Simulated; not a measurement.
# AuO6Er3, PBE: a self-consistent calculation at fixed positions

Program: an electronic-structure code (development build), plane waves with its own PAW datasets. The cell is a known structure type with other elements put in, at an estimated volume. It was generated, and needn't be a real material.

## Input

Lengths are in Å, energies in eV and positions fractional. Keys for the starting density, mixing and convergence are left out.

```yaml
crystal:
  lattice:
    - [3.609163, 0.0, 0.0]
    - [-0.078222, 5.452207, 0.0]
    - [-1.538794, -0.133504, 6.672962]
  atoms:
    - { symbol: Au, position: [0.0, 0.0, 0.0] }
    - { symbol: O, position: [0.13, 0.797, 0.793] }
    - { symbol: O, position: [0.87, 0.203, 0.207] }
    - { symbol: O, position: [0.162, 0.303, 0.885] }
    - { symbol: O, position: [0.838, 0.697, 0.115] }
    - { symbol: Er, position: [0.0, 0.0, 0.5] }
    - { symbol: Er, position: [0.3886, 0.4763, 0.2362] }
    - { symbol: Er, position: [0.6114, 0.5237, 0.7638] }
    - { symbol: O, position: [0.484, 0.741, 0.478] }
    - { symbol: O, position: [0.516, 0.259, 0.522] }
kpoints:
  mp_grid: { grid: [5, 4, 3], shift: [0.0, 0.0, 0.0] }
magnetization:
  spin_polarized: false
scf:
  occupations: { method: fermi_dirac }
  lower_state_search: "off"
hamiltonian:
  pseudopotentials: { kind: paw }
  xc: pbe
basis:
  ecutwfc: 420
```

## Result

- Free energy: -52820.5467 eV per cell, -5282.0547 eV per atom (its zero depends on the PAW datasets)
- Energy extrapolated to zero smearing: -52819.7268 eV per cell
- Valence electrons: 121
- k-points at the start of the run: 31
- Spin: not polarised

Electrons near each atom are the smooth valence density's integral over a sphere (radii in Å: Au 1.40, O 0.95, Er 1.40). The spheres may overlap, only waves up to 11 Å⁻¹ are summed, and the values aren't ionic charges.

| Atom | Electrons |
|---|---|
| Au 1 | 18.48 |
| O 2 | 5.74 |
| O 3 | 5.74 |
| O 4 | 5.69 |
| O 5 | 5.69 |
| Er 6 | 20.09 |
| Er 7 | 20.15 |
| Er 8 | 20.15 |
| O 9 | 5.71 |
| O 10 | 5.71 |

Long-wave Fourier components of the smooth valence density, as its integral over the cell times exp(-iG·r), in electrons:

| h k l | d, Å | Re | Im |
|---|---|---|---|
| 0 0 1 | 6.673 | 0.88 | 0.00 |
| 0 1 0 | 5.451 | -3.39 | 0.00 |
| 0 1 -1 | 4.264 | -0.16 | 0.00 |
| 0 1 1 | 4.181 | -13.7 | 0.00 |
| 1 0 0 | 3.516 | 6.43 | 0.00 |
| 1 0 -1 | 3.447 | 18.4 | 0.00 |
| 0 0 2 | 3.337 | -0.15 | 0.00 |
| 1 -1 0 | 2.980 | 51.3 | 0.00 |
| 1 1 0 | 2.930 | 45.1 | 0.00 |
| 1 -1 -1 | 2.924 | -16.6 | 0.00 |
| 1 1 -1 | 2.903 | -24.7 | 0.00 |
| 0 1 -2 | 2.871 | 48.9 | 0.00 |
| 1 0 1 | 2.857 | 1.59 | 0.00 |
| 0 1 2 | 2.821 | 49.8 | 0.00 |

This state isn't known to be the ground state.
